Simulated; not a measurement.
# SnCoS4Cu2, revPBE: a self-consistent calculation at fixed positions

Program: an electronic-structure code (development build), plane waves with its own PAW datasets. The cell is strained, with displaced atoms. It was generated, and needn't be a real material.

## Input

Lengths are in Å, energies in eV and positions fractional. Keys for the starting density, mixing and convergence are left out.

```yaml
crystal:
  lattice:
    - [-0.014802, 5.468938, -0.039113]
    - [5.546193, -0.014802, -0.048764]
    - [2.81445, 2.766173, -5.542743]
  atoms:
    - { symbol: Sn, position: [0.491668, 0.478622, 0.016384] }
    - { symbol: Co, position: [0.987954, 0.074857, 0.99085] }
    - { symbol: S, position: [0.402455, 0.365153, 0.689994] }
    - { symbol: S, position: [0.611097, 0.142528, 0.241428] }
    - { symbol: S, position: [0.916727, 0.918053, 0.71715] }
    - { symbol: S, position: [0.123269, 0.615077, 0.257746] }
    - { symbol: Cu, position: [0.776947, 0.227431, 0.487308] }
    - { symbol: Cu, position: [0.241168, 0.709069, 0.535986] }
kpoints:
  mp_grid: { grid: [4, 4, 4], shift: [0.5, 0.5, 0.5] }
magnetization:
  spin_polarized: false
scf:
  occupations: { method: methfessel_paxton, width: 0.0513 }
  lower_state_search: "off"
hamiltonian:
  pseudopotentials: { kind: paw }
  xc: revpbe
basis:
  ecutwfc: 420
```

## Result

- Free energy: -28035.8966 eV per cell, -3504.4871 eV per atom (its zero depends on the PAW datasets)
- Energy extrapolated to zero smearing: -28035.8965 eV per cell
- Valence electrons: 93
- k-points at the start of the run: 32
- Spin: not polarised

Electrons near each atom are the smooth valence density's integral over a sphere (radii in Å: Sn 1.40, Co 1.39, S 1.32, Cu 1.40). The spheres may overlap, only waves up to 11 Å⁻¹ are summed, and the values aren't ionic charges.

| Atom | Electrons |
|---|---|
| Sn 1 | 12.42 |
| Co 2 | 16.39 |
| S 3 | 5.42 |
| S 4 | 5.62 |
| S 5 | 5.36 |
| S 6 | 5.35 |
| Cu 7 | 18.77 |
| Cu 8 | 18.61 |

Long-wave Fourier components of the smooth valence density, as its integral over the cell times exp(-iG·r), in electrons:

| h k l | d, Å | Re | Im |
|---|---|---|---|
| 0 0 1 | 5.498 | -10.1 | 1.84 |
| 0 1 1 | 4.987 | 0.60 | -4.68 |
| 1 0 1 | 4.925 | 5.40 | 3.77 |
| 0 1 0 | 4.917 | 0.93 | -10.3 |
| 1 0 0 | 4.869 | 7.81 | -0.25 |
| 1 -1 0 | 3.905 | -9.39 | 13.3 |
| 1 1 1 | 3.883 | -8.72 | -5.61 |
| 1 1 2 | 3.206 | 52.2 | -14.9 |
| 1 -1 -1 | 3.187 | 46.7 | -10.1 |
| 1 -1 1 | 3.180 | 45.5 | 7.45 |
| 1 1 0 | 3.138 | 50.6 | 11.6 |
| 0 1 2 | 3.083 | 9.19 | -2.97 |
| 1 0 2 | 3.065 | -1.67 | 5.88 |
| 0 1 -1 | 3.033 | 9.02 | -7.36 |

This state isn't known to be the ground state.
